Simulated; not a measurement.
# K4F10Sb2, r2SCAN: a self-consistent calculation at fixed positions

Program: an electronic-structure code (development build), plane waves with its own PAW datasets. The cell is a slab in vacuum. It was generated, and needn't be a real material.

## Input

Lengths are in Å, energies in eV and positions fractional. Keys for the starting density, mixing and convergence are left out.

```yaml
crystal:
  lattice:
    - [6.413377, 0.0, 0.0]
    - [0.151516, -6.677102, 0.0]
    - [0.0, 0.0, 21.96916765]
  atoms:
    - { symbol: K, position: [0.000768, 0.741664, 0.49690114] }
    - { symbol: K, position: [0.482378, 0.232962, 0.50339186] }
    - { symbol: F, position: [0.721009, 0.981934, 0.58422884] }
    - { symbol: F, position: [0.765021, 0.452668, 0.42232428] }
    - { symbol: F, position: [0.212431, 0.039602, 0.41797196] }
    - { symbol: F, position: [0.272875, 0.54095, 0.58236506] }
    - { symbol: F, position: [0.760774, 0.037661, 0.42042174] }
    - { symbol: F, position: [0.706697, 0.515826, 0.58748537] }
    - { symbol: F, position: [0.260441, 0.967219, 0.57968797] }
    - { symbol: F, position: [0.236664, 0.45854, 0.41850212] }
    - { symbol: F, position: [0.488426, 0.765528, 0.51289997] }
    - { symbol: F, position: [0.991546, 0.244127, 0.48802371] }
    - { symbol: K, position: [0.97743, 0.259482, 0.61309413] }
    - { symbol: K, position: [0.505206, 0.752998, 0.38690587] }
    - { symbol: Sb, position: [0.477021, 0.752396, 0.59648894] }
    - { symbol: Sb, position: [0.996142, 0.247037, 0.39820287] }
kpoints:
  mp_grid: { grid: [3, 3, 1], shift: [0.5, 0.5, 0.0] }
magnetization:
  spin_polarized: false
scf:
  occupations: { method: fermi_dirac }
  lower_state_search: "off"
hamiltonian:
  pseudopotentials: { kind: paw }
  xc: r2scan
efield:
  axis: 3
  dipole_correction: true
basis:
  ecutwfc: 500
```

## Result

- Free energy: -27280.7347 eV per cell, -1705.0459 eV per atom (its zero depends on the PAW datasets)
- Energy extrapolated to zero smearing: -27280.7347 eV per cell
- Valence electrons: 136
- k-points at the start of the run: 5
- Spin: not polarised

Electrons near each atom are the smooth valence density's integral over a sphere (radii in Å: K 1.40, F 0.96, Sb 1.40). The spheres may overlap, only waves up to 11 Å⁻¹ are summed, and the values aren't ionic charges.

| Atom | Electrons |
|---|---|
| K 1 | 7.78 |
| K 2 | 7.80 |
| F 3 | 6.71 |
| F 4 | 6.74 |
| F 5 | 6.76 |
| F 6 | 6.77 |
| F 7 | 6.72 |
| F 8 | 6.73 |
| F 9 | 6.76 |
| F 10 | 6.71 |
| F 11 | 6.82 |
| F 12 | 6.76 |
| K 13 | 7.83 |
| K 14 | 7.81 |
| Sb 15 | 13.52 |
| Sb 16 | 13.24 |

Long-wave Fourier components of the smooth valence density, as the integral over the cell of the density times exp(-iG·r), in electrons:

| h k l | d, Å | Re | Im |
|---|---|---|---|
| 0 0 1 | 21.969 | -118 | 0.21 |
| 0 0 2 | 10.985 | 70.9 | -0.45 |
| 0 0 3 | 7.323 | -14.3 | 0.61 |
| 0 1 0 | 6.677 | 1.67 | -2.53 |
| 1 0 0 | 6.412 | -1.12 | -1.17 |
| 0 1 1 | 6.389 | -13.3 | 1.37 |
| 0 1 -1 | 6.389 | 9.93 | 2.63 |
| 1 0 1 | 6.155 | 1.50 | -9.00 |
| 1 0 -1 | 6.155 | 0.80 | 11.6 |
| 0 1 2 | 5.706 | 22.0 | 0.10 |
| 0 1 -2 | 5.706 | -18.5 | -1.51 |
| 1 0 2 | 5.537 | -2.01 | 16.5 |
| 1 0 -2 | 5.537 | -0.18 | -19.6 |
| 0 0 4 | 5.492 | -31.2 | -0.44 |

This state isn't known to be the ground state.
